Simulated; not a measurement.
# BaSi6, a composed functional: a self-consistent calculation at fixed positions

Program: an electronic-structure code (development build), plane waves with its own PAW datasets. The cell is a known structure type with other elements put in, at an estimated volume. It was generated, and needn't be a real material.

## Input

Lengths are in Å, energies in eV and positions fractional. Keys for the starting density, mixing and convergence are left out.

```yaml
crystal:
  lattice:
    - [5.143561, 0.0, 0.0]
    - [0.0, 5.143561, 0.0]
    - [0.0, 0.0, 5.143561]
  atoms:
    - { symbol: Ba, position: [0.0, 0.0, 0.0] }
    - { symbol: Si, position: [0.207, 0.5, 0.5] }
    - { symbol: Si, position: [0.5, 0.207, 0.5] }
    - { symbol: Si, position: [0.793, 0.5, 0.5] }
    - { symbol: Si, position: [0.5, 0.793, 0.5] }
    - { symbol: Si, position: [0.5, 0.5, 0.207] }
    - { symbol: Si, position: [0.5, 0.5, 0.793] }
kpoints:
  mp_grid: { grid: [2, 2, 2], shift: [0, 0, 0] }
magnetization:
  spin_polarized: false
scf:
  occupations: { method: fermi_dirac }
hamiltonian:
  pseudopotentials: { kind: paw }
  xc: { preset: r2scan0, exx: 0.232 }
basis:
  ecutwfc: 500
```

## Result

The hybrid ran on the mesh above. Its free energy and density were then corrected to a 4×4×4 mesh, by adding the change that an r2SCAN run showed between the two meshes.

- Free energy: -9788.9804 eV per cell, -1398.4258 eV per atom (its zero depends on the PAW datasets)
- Valence electrons: 34
- k-points at the start of the run: 4
- Spin: not polarised

Electrons near each atom are the smooth valence density's integral over a sphere (radii in Å: Ba 1.40, Si 1.40). The spheres may overlap, only waves up to 11 Å⁻¹ are summed, and the values aren't ionic charges.

| Atom | Electrons |
|---|---|
| Ba 1 | 7.31 |
| Si 2 | 4.59 |
| Si 3 | 4.59 |
| Si 4 | 4.59 |
| Si 5 | 4.59 |
| Si 6 | 4.59 |
| Si 7 | 4.59 |

Long-wave Fourier components of the smooth valence density, as its integral over the cell times exp(-iG·r), in electrons:

| h k l | d, Å | Re | Im |
|---|---|---|---|
| 0 0 1 | 5.144 | -2.70 | 0.00 |
| 0 1 0 | 5.144 | -2.70 | 0.00 |
| 1 0 0 | 5.144 | -2.70 | 0.00 |
| 0 1 1 | 3.637 | 6.17 | 0.00 |
| 0 1 -1 | 3.637 | 6.17 | 0.00 |
| 1 0 1 | 3.637 | 6.17 | 0.00 |
| 1 0 -1 | 3.637 | 6.17 | 0.00 |
| 1 1 0 | 3.637 | 6.17 | 0.00 |
| 1 -1 0 | 3.637 | 6.17 | 0.00 |
| 1 1 1 | 2.970 | 4.86 | 0.00 |
| 1 1 -1 | 2.970 | 4.86 | 0.00 |
| 1 -1 1 | 2.970 | 4.86 | 0.00 |
| 1 -1 -1 | 2.970 | 4.86 | 0.00 |
| 0 0 2 | 2.572 | 4.03 | 0.00 |

This state isn't known to be the ground state.
